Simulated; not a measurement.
# Tl2Se4Ni4, r2SCAN: a self-consistent calculation at fixed positions

Program: an electronic-structure code (development build), plane waves with its own PAW datasets. The cell is a slab in vacuum. It was generated, and needn't be a real material.

## Input

Lengths are in Å, energies in eV and positions fractional. Keys for the starting density, mixing and convergence are left out.

```yaml
crystal:
  lattice:
    - [3.814775, 0.0, 0.0]
    - [1.927, -6.95323, 0.0]
    - [0.0, 0.0, 23.69835522]
  atoms:
    - { symbol: Tl, position: [0.888646, 0.168346, 0.47724356], spin: 0.0 }
    - { symbol: Tl, position: [0.821883, 0.268176, 0.64132532], spin: 0.0 }
    - { symbol: Se, position: [0.325446, 0.339267, 0.36952109], spin: 0.0 }
    - { symbol: Se, position: [0.278704, 0.481877, 0.52462315], spin: 0.0 }
    - { symbol: Se, position: [0.627691, 0.782397, 0.43378686], spin: 0.0 }
    - { symbol: Se, position: [0.511501, 0.947765, 0.58230882], spin: 0.0 }
    - { symbol: Ni, position: [0.206764, 0.594457, 0.44136469], spin: 2.0 }
    - { symbol: Ni, position: [0.109101, 0.737202, 0.59015237], spin: 2.0 }
    - { symbol: Ni, position: [0.75654, 0.559724, 0.35867468], spin: 2.0 }
    - { symbol: Ni, position: [0.713096, 0.664556, 0.51597059], spin: 2.0 }
kpoints:
  mp_grid: { grid: [5, 3, 1], shift: [0.0, 0.0, 0.0] }
magnetization:
  spin_polarized: true
scf:
  occupations: { method: fermi_dirac }
hamiltonian:
  pseudopotentials: { kind: paw }
  xc: r2scan
efield:
  axis: 3
  dipole_correction: true
basis:
  ecutwfc: 500
```

## Result

- Free energy: -68210.7338 eV per cell, -6821.0734 eV per atom (its zero depends on the PAW datasets)
- Energy extrapolated to zero smearing: -68210.6161 eV per cell
- Valence electrons: 162
- k-points at the start of the run: 8
- Spin: collinear
- Total spin moment of the cell: about -0.1 μB

Electrons near each atom are the smooth valence density's integral over a sphere (radii in Å: Tl 1.40, Se 1.40, Ni 1.38). The spheres may overlap, only waves up to 11 Å⁻¹ are summed, and the values aren't ionic charges. The spin moments are the program's own, from other spheres that don't overlap.

| Atom | Electrons | Spin moment, μB |
|---|---|---|
| Tl 1 | 11.17 | 0.00 |
| Tl 2 | 11.13 | 0.00 |
| Se 3 | 15.02 | -0.08 |
| Se 4 | 15.49 | 0.03 |
| Se 5 | 15.43 | -0.03 |
| Se 6 | 15.07 | 0.07 |
| Ni 7 | 18.12 | -0.06 |
| Ni 8 | 17.52 | 0.73 |
| Ni 9 | 17.37 | -0.98 |
| Ni 10 | 18.19 | 0.24 |

Long-wave Fourier components of the smooth valence density, as the integral over the cell of the density times exp(-iG·r), in electrons:

| h k l | d, Å | Re | Im |
|---|---|---|---|
| 0 0 1 | 23.698 | -137 | -8.57 |
| 0 0 2 | 11.849 | 75.7 | 9.88 |
| 0 0 3 | 7.899 | -13.7 | -2.51 |
| 0 1 0 | 6.953 | -41.0 | 31.1 |
| 0 1 1 | 6.672 | 32.3 | -8.81 |
| 0 1 -1 | 6.672 | 33.5 | -54.7 |
| 0 1 2 | 5.997 | -11.6 | -0.67 |
| 0 1 -2 | 5.997 | -17.9 | 62.6 |
| 0 0 4 | 5.925 | -20.5 | -7.80 |
| 0 1 3 | 5.219 | -6.35 | -1.50 |
| 0 1 -3 | 5.219 | 6.96 | -44.8 |
| 0 0 5 | 4.740 | 21.2 | 12.4 |
| 0 1 4 | 4.510 | 7.85 | 5.56 |
| 0 1 -4 | 4.510 | -6.99 | 7.17 |

This state isn't known to be the ground state.
